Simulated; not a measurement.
# S4Rb3K, a composed functional: a self-consistent calculation at fixed positions

Program: an electronic-structure code (development build), plane waves with its own PAW datasets. The cell is a known structure type with other elements put in, at an estimated volume. It was generated, and needn't be a real material.

## Input

Lengths are in Å, energies in eV and positions fractional. Keys for the starting density, mixing and convergence are left out.

```yaml
crystal:
  lattice:
    - [-4.195909, 4.195909, 4.195909]
    - [4.195909, -4.195909, 4.195909]
    - [4.195909, 4.195909, -4.195909]
  atoms:
    - { symbol: S, position: [0.36, 0.36, 0.36] }
    - { symbol: S, position: [0.64, 0.0, 0.0] }
    - { symbol: S, position: [0.0, 0.0, 0.64] }
    - { symbol: S, position: [0.0, 0.64, 0.0] }
    - { symbol: Rb, position: [0.0, 0.5, 0.5] }
    - { symbol: Rb, position: [0.5, 0.0, 0.5] }
    - { symbol: Rb, position: [0.5, 0.5, 0.0] }
    - { symbol: K, position: [0.0, 0.0, 0.0] }
kpoints:
  mp_grid: { grid: [3, 3, 3], shift: [0.5, 0.5, 0.5] }
magnetization:
  spin_polarized: false
scf:
  occupations: { method: fermi_dirac }
  lower_state_search: "off"
hamiltonian:
  pseudopotentials: { kind: paw }
  xc: { exchange: r2scan, correlation: pbe }
basis:
  ecutwfc: 500
```

## Result

- Free energy: -15000.2775 eV per cell, -1875.0347 eV per atom (its zero depends on the PAW datasets)
- Energy extrapolated to zero smearing: -14999.9642 eV per cell
- Valence electrons: 60
- k-points at the start of the run: 4
- Spin: not polarised

Electrons near each atom are the smooth valence density's integral over a sphere (radii in Å: S 1.32, Rb 1.40, K 1.40). The spheres may overlap, only waves up to 11 Å⁻¹ are summed, and the values aren't ionic charges.

| Atom | Electrons |
|---|---|
| S 1 | 5.07 |
| S 2 | 5.07 |
| S 3 | 5.07 |
| S 4 | 5.07 |
| Rb 5 | 7.46 |
| Rb 6 | 7.46 |
| Rb 7 | 7.46 |
| K 8 | 8.08 |

Long-wave Fourier components of the smooth valence density, as its integral over the cell times exp(-iG·r), in electrons:

| h k l | d, Å | Re | Im |
|---|---|---|---|
| 0 0 1 | 5.934 | 4.07 | 0.00 |
| 0 1 0 | 5.934 | 4.07 | 0.00 |
| 0 1 -1 | 5.934 | 4.07 | 0.00 |
| 1 0 0 | 5.934 | 4.07 | 0.00 |
| 1 0 -1 | 5.934 | 4.07 | 0.00 |
| 1 -1 0 | 5.934 | 4.07 | 0.00 |
| 1 1 -1 | 4.196 | 13.4 | 0.00 |
| 1 -1 1 | 4.196 | 13.4 | 0.00 |
| 1 -1 -1 | 4.196 | 13.4 | 0.00 |
| 0 1 1 | 3.426 | -0.81 | 8.14 |
| 0 1 -2 | 3.426 | -0.81 | 8.14 |
| 1 0 1 | 3.426 | -0.81 | 8.14 |
| 1 0 -2 | 3.426 | -0.81 | 8.14 |
| 1 -2 0 | 3.426 | -0.81 | 8.14 |

This state isn't known to be the ground state.
